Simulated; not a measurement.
# Cm2O2, PBE: a self-consistent calculation at fixed positions

Program: an electronic-structure code (development build), plane waves with its own PAW datasets. The cell is disordered. It was generated, and needn't be a real material.

## Input

Lengths are in Å, energies in eV and positions fractional. Keys for the starting density, mixing and convergence are left out.

```yaml
crystal:
  lattice:
    - [4.215813, 0.585723, -0.629209]
    - [0.283738, 3.670944, 0.938461]
    - [0.341274, -0.296479, 4.231377]
  atoms:
    - { symbol: Cm, position: [0.863253, 0.508485, 0.117977] }
    - { symbol: Cm, position: [0.254436, 0.010255, 0.736758] }
    - { symbol: O, position: [0.609426, 0.437211, 0.609444] }
    - { symbol: O, position: [0.730837, 0.949077, 0.460811] }
kpoints:
  mp_grid: { grid: [4, 5, 4], shift: [0.0, 0.0, 0.5] }
magnetization:
  spin_polarized: false
scf:
  occupations: { method: fermi_dirac }
  lower_state_search: "off"
hamiltonian:
  pseudopotentials: { kind: paw }
  xc: pbe
basis:
  ecutwfc: 420
```

## Result

- Free energy: -33516.1968 eV per cell, -8379.0492 eV per atom (its zero depends on the PAW datasets)
- Energy extrapolated to zero smearing: -33515.7950 eV per cell
- Valence electrons: 48
- k-points at the start of the run: 40
- Spin: not polarised

Electrons near each atom are the smooth valence density's integral over a sphere (radii in Å: Cm 1.40, O 0.95). The spheres may overlap, only waves up to 11 Å⁻¹ are summed, and the values aren't ionic charges.

| Atom | Electrons |
|---|---|
| Cm 1 | 15.64 |
| Cm 2 | 15.62 |
| O 3 | 5.55 |
| O 4 | 5.54 |

Long-wave Fourier components of the smooth valence density, as the integral over the cell of the density times exp(-iG·r), in electrons:

| h k l | d, Å | Re | Im |
|---|---|---|---|
| 1 0 0 | 4.215 | 3.33 | 5.36 |
| 0 0 1 | 4.157 | -0.73 | 6.08 |
| 0 1 0 | 3.669 | 0.12 | -0.47 |
| 1 0 -1 | 3.139 | -6.30 | 6.63 |
| 0 1 1 | 3.074 | -6.61 | 13.2 |
| 1 1 0 | 3.065 | -5.32 | -14.2 |
| 1 0 1 | 2.808 | 20.3 | -6.61 |
| 1 1 1 | 2.576 | 0.34 | -0.36 |
| 1 -1 0 | 2.543 | -1.88 | -13.8 |
| 0 1 -1 | 2.512 | -9.25 | -9.49 |
| 1 -1 -1 | 2.400 | -11.8 | -8.91 |
| 1 1 -1 | 2.370 | -9.98 | -11.0 |
| 2 0 0 | 2.107 | -9.20 | 2.33 |
| 0 0 2 | 2.078 | -1.88 | -8.23 |

This state isn't known to be the ground state. Spin polarisation was switched off, and a magnetic state may lie much lower.
